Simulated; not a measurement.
# S4In4, r2SCAN50: a self-consistent calculation at fixed positions

Program: an electronic-structure code (development build), plane waves with its own PAW datasets. The cell is a known structure type with other elements put in, at an estimated volume. It was generated, and needn't be a real material.

## Input

Lengths are in Å, energies in eV and positions fractional. Keys for the starting density, mixing and convergence are left out.

```yaml
crystal:
  lattice:
    - [11.318968, 0.0, 0.0]
    - [0.0, 3.937502, 0.0]
    - [0.0, 0.0, 4.64271]
  atoms:
    - { symbol: S, position: [0.8495, 0.25, 0.5023] }
    - { symbol: S, position: [0.6505, 0.75, 0.0023] }
    - { symbol: S, position: [0.3495, 0.25, 0.9977] }
    - { symbol: S, position: [0.1505, 0.75, 0.4977] }
    - { symbol: In, position: [0.1221, 0.25, 0.1277] }
    - { symbol: In, position: [0.3779, 0.75, 0.6277] }
    - { symbol: In, position: [0.6221, 0.25, 0.3723] }
    - { symbol: In, position: [0.8779, 0.75, 0.8723] }
kpoints:
  mp_grid: { grid: [1, 3, 3], shift: [0, 0, 0] }
magnetization:
  spin_polarized: false
scf:
  occupations: { method: fermi_dirac, width: 0.0349 }
hamiltonian:
  pseudopotentials: { kind: paw }
  xc: r2scan50
basis:
  ecutwfc: 500
```

## Result

The hybrid ran on the mesh above. Its free energy and density were then corrected to a 2×5×4 mesh, by adding the change that an r2SCAN run showed between the two meshes.

- Free energy: -26069.9552 eV per cell, -3258.7444 eV per atom (its zero depends on the PAW datasets)
- Valence electrons: 76
- k-points at the start of the run: 4
- Spin: not polarised

Electrons near each atom are the smooth valence density's integral over a sphere (radii in Å: S 1.32, In 1.40). The spheres may overlap, only waves up to 11 Å⁻¹ are summed, and the values aren't ionic charges.

| Atom | Electrons |
|---|---|
| S 1 | 5.28 |
| S 2 | 5.28 |
| S 3 | 5.28 |
| S 4 | 5.28 |
| In 5 | 11.21 |
| In 6 | 11.21 |
| In 7 | 11.21 |
| In 8 | 11.21 |

Long-wave Fourier components of the smooth valence density, as the integral over the cell of the density times exp(-iG·r), in electrons:

| h k l | d, Å | Re | Im |
|---|---|---|---|
| 2 0 0 | 5.660 | -4.42 | 0.00 |
| 1 0 1 | 4.295 | 9.61 | 0.00 |
| 1 0 -1 | 4.295 | 9.61 | 0.00 |
| 2 0 1 | 3.590 | -24.9 | 0.00 |
| 2 0 -1 | 3.590 | 24.9 | 0.00 |
| 2 1 0 | 3.232 | -20.5 | 0.00 |
| 2 -1 0 | 3.232 | 20.5 | 0.00 |
| 0 1 1 | 3.003 | -21.3 | 0.00 |
| 0 1 -1 | 3.003 | 21.3 | 0.00 |
| 3 0 1 | 2.928 | -3.76 | 0.00 |
| 3 0 -1 | 2.928 | -3.76 | 0.00 |
| 1 1 1 | 2.902 | -22.2 | 0.00 |
| 1 1 -1 | 2.902 | -22.2 | 0.00 |
| 1 -1 1 | 2.902 | 22.2 | 0.00 |

This state isn't known to be the ground state.
